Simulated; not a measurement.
# Ti2O4, r2SCAN: a self-consistent calculation at fixed positions

Program: an electronic-structure code (development build), plane waves with its own PAW datasets. The cell is strained, with displaced atoms. It was generated, and needn't be a real material.

## Input

Lengths are in Å, energies in eV and positions fractional. Keys for the starting density, mixing and convergence are left out.

```yaml
crystal:
  lattice:
    - [-1.91036358, 1.90909348, 4.76318704]
    - [1.88820728, -1.90895409, 4.75432503]
    - [1.9041627, 1.9027532, -4.76313163]
  atoms:
    - { symbol: Ti, position: [0.98870923, 0.00917754, 0.99967301], spin: 1.0 }
    - { symbol: Ti, position: [0.74861335, 0.24977404, 0.4992306], spin: 1.0 }
    - { symbol: O, position: [0.18336051, 0.16652412, 0.00290053] }
    - { symbol: O, position: [0.91608889, 0.43935679, 0.50243786] }
    - { symbol: O, position: [0.55054722, 0.06515649, 0.48079937] }
    - { symbol: O, position: [0.8223208, 0.82717596, 0.99880994] }
kpoints:
  mp_grid: { grid: [5, 5, 7], shift: [0.5, 0.5, 0.5] }
magnetization:
  spin_polarized: true
scf:
  occupations: { method: fermi_dirac }
hamiltonian:
  pseudopotentials: { kind: paw }
  xc: r2scan
basis:
  ecutwfc: 500
```

## Result

- Free energy: -7287.6484 eV per cell, -1214.6081 eV per atom (its zero depends on the PAW datasets)
- Energy extrapolated to zero smearing: -7287.6484 eV per cell
- Valence electrons: 48
- k-points at the start of the run: 88
- Spin: collinear, with every site's spin moment under 0.01 μB

Electrons near each atom are the smooth valence density's integral over a sphere (radii in Å: Ti 1.40, O 0.95). The spheres may overlap, only waves up to 11 Å⁻¹ are summed, and the values aren't ionic charges.

| Atom | Electrons |
|---|---|
| Ti 1 | 13.22 |
| Ti 2 | 12.75 |
| O 3 | 5.95 |
| O 4 | 5.94 |
| O 5 | 5.91 |
| O 6 | 5.97 |

Long-wave Fourier components of the smooth valence density, as its integral over the cell times exp(-iG·r), in electrons:

| h k l | d, Å | Re | Im |
|---|---|---|---|
| 1 1 -1 | 4.759 | 0.62 | 0.27 |
| 1 0 0 | 3.539 | 11.7 | 12.5 |
| 0 1 -1 | 3.539 | 13.2 | 12.0 |
| 1 0 -1 | 3.529 | 12.5 | -12.1 |
| 0 1 0 | 3.517 | 12.7 | -12.1 |
| 1 -1 0 | 2.693 | -0.01 | -0.51 |
| 0 0 1 | 2.684 | 0.04 | -0.50 |
| 2 1 -2 | 2.439 | -1.10 | -1.14 |
| 2 1 -1 | 2.438 | -2.70 | 2.05 |
| 1 2 -2 | 2.438 | -1.57 | 1.10 |
| 1 2 -1 | 2.428 | -1.63 | -1.97 |
| 2 2 -2 | 2.379 | 7.50 | 0.04 |
| 2 0 -1 | 2.347 | 2.30 | 0.31 |
| 1 1 -2 | 2.341 | 3.00 | 0.06 |

This state isn't known to be the ground state.
